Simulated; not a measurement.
# TiY, r2SCAN: a self-consistent calculation at fixed positions

Program: an electronic-structure code (development build), plane waves with its own PAW datasets. The system is an isolated atom, molecule or cluster in a periodic box.

## Input

Lengths are in Å, energies in eV and positions fractional. Keys for the starting density, mixing and convergence are left out.

```yaml
crystal:
  lattice:
    - [13.353193, 0.0, 0.0]
    - [0.0, 9.528043, 0.0]
    - [0.0, 0.0, 9.281365]
  atoms:
    - { symbol: Ti, position: [0.315153476, 0.461261525, 0.461800138], spin: 2.0 }
    - { symbol: "Y", position: [0.684846524, 0.538738475, 0.538199862], spin: -1.0 }
kpoints:
  mp_grid: { grid: [1, 1, 1], shift: [0.0, 0.0, 0.0] }
magnetization:
  spin_polarized: true
scf:
  occupations: { method: gaussian, width: 0.0198 }
hamiltonian:
  pseudopotentials: { kind: paw }
  xc: r2scan
basis:
  ecutwfc: 500
```

## Result

- Free energy: -6355.5548 eV per cell, -3177.7774 eV per atom (its zero depends on the PAW datasets)
- Energy extrapolated to zero smearing: -6355.5548 eV per cell
- Valence electrons: 23
- k-points at the start of the run: 1
- Spin: collinear
- Total spin moment of the cell: about 3.0 μB

Electrons near each atom are the smooth valence density's integral over a sphere (radii in Å: Ti 1.40, Y 1.40). The spheres may overlap, only waves up to 11 Å⁻¹ are summed, and the values aren't ionic charges. The spin moments are the program's own, from other spheres that don't overlap.

| Atom | Electrons | Spin moment, μB |
|---|---|---|
| Ti 1 | 10.60 | 3.51 |
| Y 2 | 8.74 | -0.80 |

Long-wave Fourier components of the smooth valence density, as its integral over the cell times exp(-iG·r), in electrons:

| h k l | d, Å | Re | Im |
|---|---|---|---|
| 1 0 0 | 13.353 | -8.81 | -1.09 |
| 0 1 0 | 9.528 | -20.5 | -0.32 |
| 0 0 1 | 9.281 | -20.4 | -0.33 |
| 1 1 0 | 7.756 | 3.42 | 1.48 |
| 1 -1 0 | 7.756 | 12.4 | 1.18 |
| 1 0 1 | 7.621 | 3.47 | 1.51 |
| 1 0 -1 | 7.621 | 12.2 | 1.21 |
| 2 0 0 | 6.677 | -13.3 | 1.18 |
| 0 1 1 | 6.648 | 17.3 | 0.75 |
| 0 1 -1 | 6.648 | 19.5 | 0.00 |
| 1 1 1 | 5.952 | 1.32 | -1.72 |
| 1 1 -1 | 5.952 | -7.47 | -1.58 |
| 1 -1 1 | 5.952 | -7.59 | -1.59 |
| 1 -1 -1 | 5.952 | -14.7 | -1.09 |

A later search on this cell and these settings reached a state 10 meV per atom lower, so the state above isn't the ground state.
